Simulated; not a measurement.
# K4HgP2, r2SCAN: a self-consistent calculation at fixed positions

Program: an electronic-structure code (development build), plane waves with its own PAW datasets. The cell is disordered. It was generated, and needn't be a real material.

## Input

Lengths are in Å, energies in eV and positions fractional. Keys for the starting density, mixing and convergence are left out.

```yaml
crystal:
  lattice:
    - [6.432698, 0.724577, -0.068755]
    - [1.058977, 6.725929, -0.420966]
    - [-0.646872, 0.640963, 6.119168]
  atoms:
    - { symbol: K, position: [0.910252, 0.472187, 0.376144] }
    - { symbol: K, position: [0.719472, 0.023384, 0.181969] }
    - { symbol: Hg, position: [0.033109, 0.438182, 0.893663] }
    - { symbol: P, position: [0.367528, 0.4415, 0.21705] }
    - { symbol: P, position: [0.586543, 0.933391, 0.667136] }
    - { symbol: K, position: [0.498387, 0.441739, 0.737863] }
    - { symbol: K, position: [0.104178, 0.95965, 0.752748] }
kpoints:
  mp_grid: { grid: [3, 3, 3], shift: [0.0, 0.0, 0.0] }
magnetization:
  spin_polarized: false
scf:
  occupations: { method: tetrahedron }
  lower_state_search: "off"
hamiltonian:
  pseudopotentials: { kind: paw }
  xc: r2scan
basis:
  ecutwfc: 500
```

## Result

- Free energy: -21515.9548 eV per cell, -3073.7078 eV per atom (its zero depends on the PAW datasets)
- Valence electrons: 66
- k-points at the start of the run: 14
- Spin: not polarised

Electrons near each atom are the smooth valence density's integral over a sphere (radii in Å: K 1.40, Hg 1.40, P 1.39). The spheres may overlap, only waves up to 11 Å⁻¹ are summed, and the values aren't ionic charges.

| Atom | Electrons |
|---|---|
| K 1 | 7.85 |
| K 2 | 7.84 |
| Hg 3 | 18.58 |
| P 4 | 4.14 |
| P 5 | 4.07 |
| K 6 | 7.86 |
| K 7 | 7.83 |

Long-wave Fourier components of the smooth valence density, as its integral over the cell times exp(-iG·r), in electrons:

| h k l | d, Å | Re | Im |
|---|---|---|---|
| 0 1 0 | 6.568 | -16.5 | -9.84 |
| 1 0 0 | 6.202 | 14.1 | 2.18 |
| 0 0 1 | 6.145 | 9.98 | 13.5 |
| 1 1 0 | 5.273 | -11.7 | 3.16 |
| 1 0 -1 | 4.636 | -1.03 | -9.39 |
| 0 1 1 | 4.614 | -5.52 | -9.73 |
| 0 1 -1 | 4.370 | -6.29 | -0.50 |
| 1 0 1 | 4.136 | 19.1 | 1.60 |
| 1 1 -1 | 4.111 | -14.4 | 1.48 |
| 1 -1 0 | 4.003 | -9.89 | 8.70 |
| 1 1 1 | 3.901 | -0.25 | 5.63 |
| 1 -1 -1 | 3.530 | -9.75 | 5.42 |
| 1 2 0 | 3.292 | 14.6 | 9.89 |
| 0 2 0 | 3.284 | 31.7 | 19.1 |

This state isn't known to be the ground state.
